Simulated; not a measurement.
# Gd2NiO5Ba, PBE +U: a self-consistent calculation at fixed positions

Program: an electronic-structure code (development build), plane waves with its own PAW datasets. The cell matches entry 1547144 of the Crystallography Open Database, at 0.994 times its volume per atom.

## Input

Lengths are in Å, energies in eV and positions fractional. Keys for the starting density, mixing and convergence are left out.

```yaml
crystal:
  lattice:
    - [-1.8896203, 2.91326442, 5.73691757]
    - [1.8896203, -2.91326442, 5.73691757]
    - [1.8896203, 2.91326442, -5.73691757]
  atoms:
    - { symbol: Gd, position: [0.2028, 0.2028, 0.0] }
    - { symbol: Gd, position: [0.7972, 0.7972, 0.0] }
    - { symbol: Ni, position: [0.0, 0.5, 0.5] }
    - { symbol: O, position: [0.3876, 0.6469, 0.7407] }
    - { symbol: O, position: [0.9062, 0.6469, 0.2593] }
    - { symbol: O, position: [0.6124, 0.3531, 0.2593] }
    - { symbol: O, position: [0.0938, 0.3531, 0.7407] }
    - { symbol: O, position: [0.0, 0.0, 0.0] }
    - { symbol: Ba, position: [0.5, 0.0, 0.5] }
kpoints:
  mp_grid: { grid: [4, 5, 6], shift: [0.0, 0.5, 0.0] }
magnetization:
  spin_polarized: true
scf:
  occupations: { method: fermi_dirac }
hamiltonian:
  pseudopotentials: { kind: paw }
  xc: pbe
  hubbard:
    projectors: all-electron-ortho-atomic
    sites:
      - { species: Gd, l: f, u_eff: 4.99 }
      - { species: Ni, l: d, u_eff: 2.92 }
basis:
  ecutwfc: 420
```

## Result

- Free energy: -33301.0474 eV per cell, -3700.1164 eV per atom (its zero depends on the PAW datasets)
- Energy extrapolated to zero smearing: -33301.0473 eV per cell
- Valence electrons: 94
- k-points at the start of the run: 62
- Spin: collinear
- Total spin moment of the cell: about 16.0 μB

Electrons near each atom are the smooth valence density's integral over a sphere (radii in Å: Gd 1.40, Ni 1.38, O 0.95, Ba 1.40). The spheres may overlap, only waves up to 11 Å⁻¹ are summed, and the values aren't ionic charges. The spin moments are the program's own, from other spheres that don't overlap.

| Atom | Electrons | Spin moment, μB |
|---|---|---|
| Gd 1 | 15.83 | 6.85 |
| Gd 2 | 15.83 | 6.85 |
| Ni 3 | 17.94 | 1.56 |
| O 4 | 5.67 | 0.04 |
| O 5 | 5.67 | 0.04 |
| O 6 | 5.67 | 0.04 |
| O 7 | 5.67 | 0.04 |
| O 8 | 5.80 | 0.06 |
| Ba 9 | 7.35 | 0.00 |

Long-wave Fourier components of the smooth valence density, as its integral over the cell times exp(-iG·r), in electrons:

| h k l | d, Å | Re | Im |
|---|---|---|---|
| 1 1 -1 | 5.737 | -1.80 | 0.00 |
| 0 1 -1 | 5.195 | 24.3 | 0.00 |
| 1 0 0 | 5.195 | 24.3 | 0.00 |
| 0 1 0 | 3.590 | -10.1 | 0.00 |
| 1 0 -1 | 3.590 | -10.1 | 0.00 |
| 1 2 -2 | 3.197 | -3.41 | 0.00 |
| 2 1 -1 | 3.197 | -3.41 | 0.00 |
| 0 0 1 | 3.171 | 8.02 | 0.00 |
| 1 -1 0 | 3.171 | 8.02 | 0.00 |
| 1 -1 1 | 2.913 | 23.5 | 0.00 |
| 2 2 -2 | 2.869 | 13.2 | 0.00 |
| 0 2 -1 | 2.775 | -27.5 | 0.00 |
| 1 1 0 | 2.775 | -27.5 | 0.00 |
| 1 1 -2 | 2.775 | -27.5 | 0.00 |

This state isn't known to be the ground state.
